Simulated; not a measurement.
# Mg3Ir3Gd3, LDA: a self-consistent calculation at fixed positions

Program: an electronic-structure code (development build), plane waves with its own PAW datasets. The cell is a known structure type with other elements put in, at an estimated volume. It was generated, and needn't be a real material.

## Input

Lengths are in Å, energies in eV and positions fractional. Keys for the starting density, mixing and convergence are left out.

```yaml
crystal:
  lattice:
    - [3.745657, 6.487669, 0.0]
    - [-3.745657, 6.487669, 0.0]
    - [0.0, 0.0, 4.087982]
  atoms:
    - { symbol: Mg, position: [0.754, 0.246, 0.5] }
    - { symbol: Mg, position: [0.246, 0.0, 0.5] }
    - { symbol: Mg, position: [0.0, 0.754, 0.5] }
    - { symbol: Ir, position: [0.0, 0.0, 0.0] }
    - { symbol: Ir, position: [0.3333, 0.3334, 0.5] }
    - { symbol: Ir, position: [0.6667, 0.6666, 0.5] }
    - { symbol: Gd, position: [0.4125, 0.5875, 0.0] }
    - { symbol: Gd, position: [0.5875, 0.0, 0.0] }
    - { symbol: Gd, position: [0.0, 0.4125, 0.0] }
kpoints:
  mp_grid: { grid: [3, 3, 5], shift: [0.0, 0.0, 0.0] }
magnetization:
  spin_polarized: false
scf:
  occupations: { method: fermi_dirac }
  lower_state_search: "off"
hamiltonian:
  pseudopotentials: { kind: paw }
  xc: lda
basis:
  ecutwfc: 420
```

## Result

- Free energy: -68060.2278 eV per cell, -7562.2475 eV per atom (its zero depends on the PAW datasets)
- Energy extrapolated to zero smearing: -68058.9256 eV per cell
- Valence electrons: 135
- k-points at the start of the run: 12
- Spin: not polarised

Electrons near each atom are the smooth valence density's integral over a sphere (radii in Å: Mg 1.40, Ir 1.40, Gd 1.40). The spheres may overlap, only waves up to 11 Å⁻¹ are summed, and the values aren't ionic charges.

| Atom | Electrons |
|---|---|
| Mg 1 | 9.08 |
| Mg 2 | 9.08 |
| Mg 3 | 9.08 |
| Ir 4 | 15.95 |
| Ir 5 | 15.88 |
| Ir 6 | 15.88 |
| Gd 7 | 15.86 |
| Gd 8 | 15.86 |
| Gd 9 | 15.86 |

Long-wave Fourier components of the smooth valence density, as its integral over the cell times exp(-iG·r), in electrons:

| h k l | d, Å | Re | Im |
|---|---|---|---|
| 1 0 0 | 6.488 | -1.50 | 0.00 |
| 1 1 0 | 6.488 | -1.50 | 0.00 |
| 0 1 0 | 6.488 | -1.51 | 0.00 |
| 0 0 1 | 4.088 | 2.31 | 0.00 |
| 2 1 0 | 3.746 | 13.2 | -8.82 |
| 1 2 0 | 3.746 | 13.2 | 8.82 |
| 1 -1 0 | 3.746 | 13.2 | 8.82 |
| 1 0 1 | 3.459 | 6.47 | 0.00 |
| 1 0 -1 | 3.459 | 6.47 | 0.00 |
| 1 1 1 | 3.459 | 6.47 | 0.00 |
| 1 1 -1 | 3.459 | 6.47 | 0.00 |
| 0 1 1 | 3.459 | 6.48 | 0.00 |
| 0 1 -1 | 3.459 | 6.48 | 0.00 |
| 2 0 0 | 3.244 | 14.1 | 0.00 |

This state isn't known to be the ground state.
